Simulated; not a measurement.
# Au4Bi7, a composed functional: a self-consistent calculation at fixed positions

Program: an electronic-structure code (development build), plane waves with its own PAW datasets. The cell is a known structure type with other elements put in, at an estimated volume, with no exact symmetry. It was generated, and needn't be a real material.

## Input

Lengths are in Å, energies in eV and positions fractional. Keys for the starting density, mixing and convergence are left out.

```yaml
crystal:
  lattice:
    - [8.35326094, -0.05002786, 0.04704582]
    - [-4.2199564, 7.12558924, 0.0714671]
    - [0.02612192, 0.06090159, 4.55556528]
  atoms:
    - { symbol: Au, position: [0.317201, 0.631116, 0.965898] }
    - { symbol: Au, position: [0.787025, 0.205502, 0.570944] }
    - { symbol: Au, position: [0.416298, 0.168731, 0.483004] }
    - { symbol: Au, position: [0.811868, 0.565225, 0.417291] }
    - { symbol: Bi, position: [0.218012, 0.807978, 0.491517] }
    - { symbol: Bi, position: [0.595144, 0.77815, 0.484714] }
    - { symbol: Bi, position: [0.201248, 0.412726, 0.500518] }
    - { symbol: Bi, position: [0.557326, 0.484687, 0.028834] }
    - { symbol: Bi, position: [0.88558, 0.388316, 0.022936] }
    - { symbol: Bi, position: [0.493324, 0.070716, 0.879736] }
    - { symbol: Bi, position: [0.013173, 0.964311, 0.008816] }
kpoints:
  mp_grid: { grid: [3, 3, 4], shift: [0.5, 0.5, 0.0] }
magnetization:
  spin_polarized: false
scf:
  occupations: { method: fermi_dirac }
  lower_state_search: "off"
hamiltonian:
  pseudopotentials: { kind: paw }
  xc: { exchange: { rpw86: 0.11, rpbe: 0.89 }, correlation: lyp }
basis:
  ecutwfc: 420
```

## Result

- Free energy: -139441.5268 eV per cell, -12676.5024 eV per atom (its zero depends on the PAW datasets)
- Energy extrapolated to zero smearing: -139441.4368 eV per cell
- Valence electrons: 181
- k-points at the start of the run: 19
- Spin: not polarised

Electrons near each atom are the smooth valence density's integral over a sphere (radii in Å: Au 1.40, Bi 1.40). The spheres may overlap, only waves up to 11 Å⁻¹ are summed, and the values aren't ionic charges.

| Atom | Electrons |
|---|---|
| Au 1 | 18.05 |
| Au 2 | 18.21 |
| Au 3 | 18.37 |
| Au 4 | 18.03 |
| Bi 5 | 13.02 |
| Bi 6 | 12.88 |
| Bi 7 | 12.94 |
| Bi 8 | 12.97 |
| Bi 9 | 13.13 |
| Bi 10 | 13.49 |
| Bi 11 | 12.74 |

Long-wave Fourier components of the smooth valence density, as its integral over the cell times exp(-iG·r), in electrons:

| h k l | d, Å | Re | Im |
|---|---|---|---|
| 1 -1 0 | 7.238 | -24.2 | -8.64 |
| 1 0 0 | 7.160 | -18.1 | 2.05 |
| 0 1 0 | 7.098 | -17.0 | -6.24 |
| 0 0 1 | 4.554 | -19.4 | 2.38 |
| 2 -1 0 | 4.176 | 8.92 | 0.81 |
| 1 -2 0 | 4.139 | 6.37 | -27.1 |
| 1 1 0 | 4.096 | 9.65 | -7.05 |
| 1 0 1 | 3.884 | 7.44 | -14.1 |
| 0 1 1 | 3.881 | 2.24 | 21.1 |
| 1 -1 -1 | 3.861 | 20.5 | 21.7 |
| 1 -1 1 | 3.848 | -2.30 | -4.71 |
| 1 0 -1 | 3.803 | -1.37 | 0.32 |
| 0 1 -1 | 3.787 | -14.6 | -5.50 |
| 2 -2 0 | 3.619 | -11.8 | -7.10 |

This state isn't known to be the ground state.
